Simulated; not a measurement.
# Pt3Ge3Lu3, PBE: a self-consistent calculation at fixed positions

Program: an electronic-structure code (development build), plane waves with its own PAW datasets. The cell is a known structure type with other elements put in, at an estimated volume. It was generated, and needn't be a real material.

## Input

Lengths are in Å, energies in eV and positions fractional. Keys for the starting density, mixing and convergence are left out.

```yaml
crystal:
  lattice:
    - [7.132545, 0.0, 0.0]
    - [-3.566273, 6.17697, 0.0]
    - [0.0, 0.0, 4.308429]
  atoms:
    - { symbol: Pt, position: [0.2347, 0.0, 0.5] }
    - { symbol: Pt, position: [0.7653, 0.7653, 0.5] }
    - { symbol: Pt, position: [0.0, 0.2347, 0.5] }
    - { symbol: Ge, position: [0.3333, 0.6667, 0.5] }
    - { symbol: Ge, position: [0.6667, 0.3333, 0.5] }
    - { symbol: Lu, position: [0.57873, 0.0, 0.0] }
    - { symbol: Lu, position: [0.42127, 0.42127, 0.0] }
    - { symbol: Lu, position: [0.0, 0.57873, 0.0] }
    - { symbol: Ge, position: [0.0, 0.0, 0.0] }
kpoints:
  mp_grid: { grid: [3, 3, 4], shift: [0.0, 0.0, 0.5] }
magnetization:
  spin_polarized: false
scf:
  occupations: { method: fermi_dirac }
  lower_state_search: "off"
hamiltonian:
  pseudopotentials: { kind: paw }
  xc: pbe
basis:
  ecutwfc: 420
```

## Result

- Free energy: -94659.4077 eV per cell, -10517.7120 eV per atom (its zero depends on the PAW datasets)
- Energy extrapolated to zero smearing: -94659.3370 eV per cell
- Valence electrons: 171
- k-points at the start of the run: 8
- Spin: not polarised

Electrons near each atom are the smooth valence density's integral over a sphere (radii in Å: Pt 1.40, Ge 1.40, Lu 1.40). The spheres may overlap, only waves up to 11 Å⁻¹ are summed, and the values aren't ionic charges.

| Atom | Electrons |
|---|---|
| Pt 1 | 16.81 |
| Pt 2 | 16.81 |
| Pt 3 | 16.81 |
| Ge 4 | 13.00 |
| Ge 5 | 13.00 |
| Lu 6 | 22.75 |
| Lu 7 | 22.75 |
| Lu 8 | 22.75 |
| Ge 9 | 12.99 |

Long-wave Fourier components of the smooth valence density, as the integral over the cell of the density times exp(-iG·r), in electrons:

| h k l | d, Å | Re | Im |
|---|---|---|---|
| 0 1 0 | 6.177 | 1.85 | 0.00 |
| 1 0 0 | 6.177 | 1.85 | 0.00 |
| 1 -1 0 | 6.177 | 1.84 | 0.00 |
| 0 0 1 | 4.308 | 7.48 | 0.00 |
| 1 1 0 | 3.566 | -0.81 | 10.9 |
| 1 -2 0 | 3.566 | -0.81 | 10.9 |
| 2 -1 0 | 3.566 | -0.81 | -10.9 |
| 0 1 1 | 3.534 | -7.92 | 0.00 |
| 0 1 -1 | 3.534 | -7.92 | 0.00 |
| 1 0 1 | 3.534 | -7.92 | 0.00 |
| 1 0 -1 | 3.534 | -7.92 | 0.00 |
| 1 -1 1 | 3.534 | -7.90 | 0.00 |
| 1 -1 -1 | 3.534 | -7.90 | 0.00 |
| 0 2 0 | 3.088 | 25.6 | 0.00 |

This state isn't known to be the ground state.
